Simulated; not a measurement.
# O10La2Ge4, PBE: a self-consistent calculation at fixed positions

Program: an electronic-structure code (development build), plane waves with its own PAW datasets. The cell is a known structure type with other elements put in, then strained and with its atoms displaced. It was generated, and needn't be a real material.

## Input

Lengths are in Å, energies in eV and positions fractional. Keys for the starting density, mixing and convergence are left out.

```yaml
crystal:
  lattice:
    - [3.238498, 4.514625, 0.008365]
    - [3.442489, -4.543571, -0.019553]
    - [3.937779, 0.135277, -6.439095]
  atoms:
    - { symbol: O, position: [0.785985, 0.170241, 0.772578] }
    - { symbol: O, position: [0.197971, 0.824968, 0.232602] }
    - { symbol: La, position: [0.090884, 0.945544, 0.705571] }
    - { symbol: La, position: [0.888691, 0.054214, 0.272343] }
    - { symbol: Ge, position: [0.494097, 0.00541, 0.989803] }
    - { symbol: O, position: [0.168039, 0.273505, 0.398111] }
    - { symbol: O, position: [0.800759, 0.696776, 0.605419] }
    - { symbol: Ge, position: [0.029109, 0.523678, 0.480157] }
    - { symbol: O, position: [0.281427, 0.634601, 0.56063] }
    - { symbol: O, position: [0.679134, 0.333037, 0.434091] }
    - { symbol: O, position: [0.327931, 0.738559, 0.911421] }
    - { symbol: O, position: [0.679257, 0.300125, 0.068169] }
    - { symbol: O, position: [0.714002, 0.793972, 0.086119] }
    - { symbol: O, position: [0.28627, 0.195468, 0.90445] }
    - { symbol: Ge, position: [0.431096, 0.536286, 0.765285] }
    - { symbol: Ge, position: [0.566329, 0.430555, 0.223802] }
kpoints:
  mp_grid: { grid: [4, 4, 3], shift: [0.0, 0.0, 0.5] }
magnetization:
  spin_polarized: false
scf:
  occupations: { method: methfessel_paxton, width: 0.073 }
  lower_state_search: "off"
hamiltonian:
  pseudopotentials: { kind: paw }
  xc: pbe
basis:
  ecutwfc: 420
```

## Result

- Free energy: -35358.6440 eV per cell, -2209.9152 eV per atom (its zero depends on the PAW datasets)
- Energy extrapolated to zero smearing: -35358.6442 eV per cell
- Valence electrons: 138
- k-points at the start of the run: 26
- Spin: not polarised

Electrons near each atom are the smooth valence density's integral over a sphere (radii in Å: O 0.95, La 1.40, Ge 1.40). The spheres may overlap, only waves up to 11 Å⁻¹ are summed, and the values aren't ionic charges.

| Atom | Electrons |
|---|---|
| O 1 | 5.90 |
| O 2 | 5.88 |
| La 3 | 8.26 |
| La 4 | 8.23 |
| Ge 5 | 15.04 |
| O 6 | 5.80 |
| O 7 | 5.84 |
| Ge 8 | 14.31 |
| O 9 | 5.79 |
| O 10 | 5.67 |
| O 11 | 5.73 |
| O 12 | 5.87 |
| O 13 | 5.76 |
| O 14 | 5.87 |
| Ge 15 | 14.47 |
| Ge 16 | 14.79 |

Long-wave Fourier components of the smooth valence density, as its integral over the cell times exp(-iG·r), in electrons:

| h k l | d, Å | Re | Im |
|---|---|---|---|
| 0 0 1 | 6.433 | 1.22 | 0.02 |
| 0 1 1 | 5.127 | 15.4 | -0.97 |
| 1 0 1 | 5.048 | -19.2 | 0.51 |
| 0 1 0 | 4.894 | -10.9 | -1.37 |
| 1 0 0 | 4.747 | -13.4 | -1.66 |
| 1 -1 0 | 4.528 | -3.77 | -3.01 |
| 1 -1 1 | 3.739 | -12.8 | -0.40 |
| 1 -1 -1 | 3.667 | 11.1 | -3.92 |
| 1 0 2 | 3.483 | 19.2 | -1.26 |
| 0 1 2 | 3.478 | 18.0 | 3.56 |
| 1 1 1 | 3.324 | -0.56 | -4.83 |
| 0 1 -1 | 3.265 | 32.5 | -2.74 |
| 0 0 2 | 3.216 | 1.03 | 2.63 |
| 1 0 -1 | 3.197 | -39.8 | 5.17 |

This state isn't known to be the ground state.
